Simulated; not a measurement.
# CdGeLi2, PBE: a self-consistent calculation at fixed positions

Program: an electronic-structure code (development build), plane waves with its own PAW datasets. The cell is a known structure type with other elements put in, then strained and with its atoms displaced. It was generated, and needn't be a real material.

## Input

Lengths are in Å, energies in eV and positions fractional. Keys for the starting density, mixing and convergence are left out.

```yaml
crystal:
  lattice:
    - [-0.064254, 3.21013, 3.293021]
    - [3.135497, 0.007721, 3.221046]
    - [3.173799, 3.176456, -0.030581]
  atoms:
    - { symbol: Cd, position: [0.809331, 0.797915, 0.650891] }
    - { symbol: Ge, position: [0.489581, 0.48237, 0.513037] }
    - { symbol: Li, position: [0.026716, 0.964701, 0.968694] }
    - { symbol: Li, position: [0.278353, 0.191258, 0.340838] }
kpoints:
  mp_grid: { grid: [5, 5, 5], shift: [0.0, 0.0, 0.0] }
magnetization:
  spin_polarized: false
scf:
  occupations: { method: fermi_dirac, width: 0.0208 }
  lower_state_search: "off"
hamiltonian:
  pseudopotentials: { kind: paw }
  xc: pbe
basis:
  ecutwfc: 420
```

## Result

- Free energy: -12959.2283 eV per cell, -3239.8071 eV per atom (its zero depends on the PAW datasets)
- Energy extrapolated to zero smearing: -12959.2276 eV per cell
- Valence electrons: 40
- k-points at the start of the run: 63
- Spin: not polarised

Electrons near each atom are the smooth valence density's integral over a sphere (radii in Å: Cd 1.40, Ge 1.40, Li 1.40). The spheres may overlap, only waves up to 11 Å⁻¹ are summed, and the values aren't ionic charges.

| Atom | Electrons |
|---|---|
| Cd 1 | 18.94 |
| Ge 2 | 12.98 |
| Li 3 | 2.74 |
| Li 4 | 2.85 |

Long-wave Fourier components of the smooth valence density, as its integral over the cell times exp(-iG·r), in electrons:

| h k l | d, Å | Re | Im |
|---|---|---|---|
| 1 0 0 | 3.778 | -3.69 | 11.2 |
| 0 0 1 | 3.725 | -18.8 | 11.9 |
| 1 1 1 | 3.679 | -8.77 | -13.7 |
| 0 1 0 | 3.668 | -3.51 | 11.8 |
| 1 1 0 | 3.271 | -1.05 | 10.4 |
| 1 0 1 | 3.189 | -3.01 | -2.24 |
| 0 1 1 | 3.186 | -3.39 | -2.96 |
| 1 0 -1 | 2.319 | 16.9 | -7.90 |
| 2 1 1 | 2.298 | 20.6 | -3.85 |
| 0 1 -1 | 2.269 | 16.7 | -5.66 |
| 1 -1 0 | 2.263 | 21.3 | -2.54 |
| 1 2 1 | 2.247 | 20.5 | -1.32 |
| 1 1 2 | 2.245 | 19.0 | 5.18 |
| 2 1 0 | 1.989 | -13.5 | -4.95 |

This state isn't known to be the ground state.
